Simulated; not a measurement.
# Sb2Mo2LaC, r2SCAN: a self-consistent calculation at fixed positions

Program: an electronic-structure code (development build), plane waves with its own PAW datasets. The cell is a known structure type with other elements put in, at an estimated volume. It was generated, and needn't be a real material.

## Input

Lengths are in Å, energies in eV and positions fractional. Keys for the starting density, mixing and convergence are left out.

```yaml
crystal:
  lattice:
    - [4.60090216, 0.0, 0.0]
    - [0.0, 4.60090216, 0.0]
    - [0.0, 0.0, 5.90608686]
  atoms:
    - { symbol: Sb, position: [0.5, 0.5, 0.2788] }
    - { symbol: Sb, position: [0.5, 0.5, 0.7212] }
    - { symbol: Mo, position: [0.0, 0.5, 0.0] }
    - { symbol: Mo, position: [0.5, 0.0, 0.0] }
    - { symbol: La, position: [0.0, 0.0, 0.5] }
    - { symbol: C, position: [0.0, 0.0, 0.0] }
kpoints:
  mp_grid: { grid: [4, 4, 3], shift: [0.5, 0.5, 0.0] }
magnetization:
  spin_polarized: false
scf:
  occupations: { method: fermi_dirac, width: 0.0199 }
  lower_state_search: "off"
hamiltonian:
  pseudopotentials: { kind: paw }
  xc: r2scan
basis:
  ecutwfc: 500
```

## Result

- Free energy: -29450.2316 eV per cell, -4908.3719 eV per atom (its zero depends on the PAW datasets)
- Energy extrapolated to zero smearing: -29450.2215 eV per cell
- Valence electrons: 73
- k-points at the start of the run: 6
- Spin: not polarised

Electrons near each atom are the smooth valence density's integral over a sphere (radii in Å: Sb 1.40, Mo 1.40, La 1.40, C 1.06). The spheres may overlap, only waves up to 11 Å⁻¹ are summed, and the values aren't ionic charges.

| Atom | Electrons |
|---|---|
| Sb 1 | 13.38 |
| Sb 2 | 13.38 |
| Mo 3 | 12.55 |
| Mo 4 | 12.55 |
| La 5 | 8.12 |
| C 6 | 3.60 |

Long-wave Fourier components of the smooth valence density, as its integral over the cell times exp(-iG·r), in electrons:

| h k l | d, Å | Re | Im |
|---|---|---|---|
| 0 0 1 | 5.906 | 14.5 | 0.00 |
| 0 1 0 | 4.601 | -13.3 | 0.00 |
| 1 0 0 | 4.601 | -13.3 | 0.00 |
| 0 1 1 | 3.630 | 1.25 | 0.00 |
| 0 1 -1 | 3.630 | 1.25 | 0.00 |
| 1 0 1 | 3.630 | 1.25 | 0.00 |
| 1 0 -1 | 3.630 | 1.25 | 0.00 |
| 1 1 0 | 3.253 | 9.29 | 0.00 |
| 1 -1 0 | 3.253 | 9.29 | 0.00 |
| 0 0 2 | 2.953 | 4.61 | 0.00 |
| 1 1 1 | 2.850 | -18.9 | 0.00 |
| 1 1 -1 | 2.850 | -18.9 | 0.00 |
| 1 -1 1 | 2.850 | -18.9 | 0.00 |
| 1 -1 -1 | 2.850 | -18.9 | 0.00 |

This state isn't known to be the ground state.
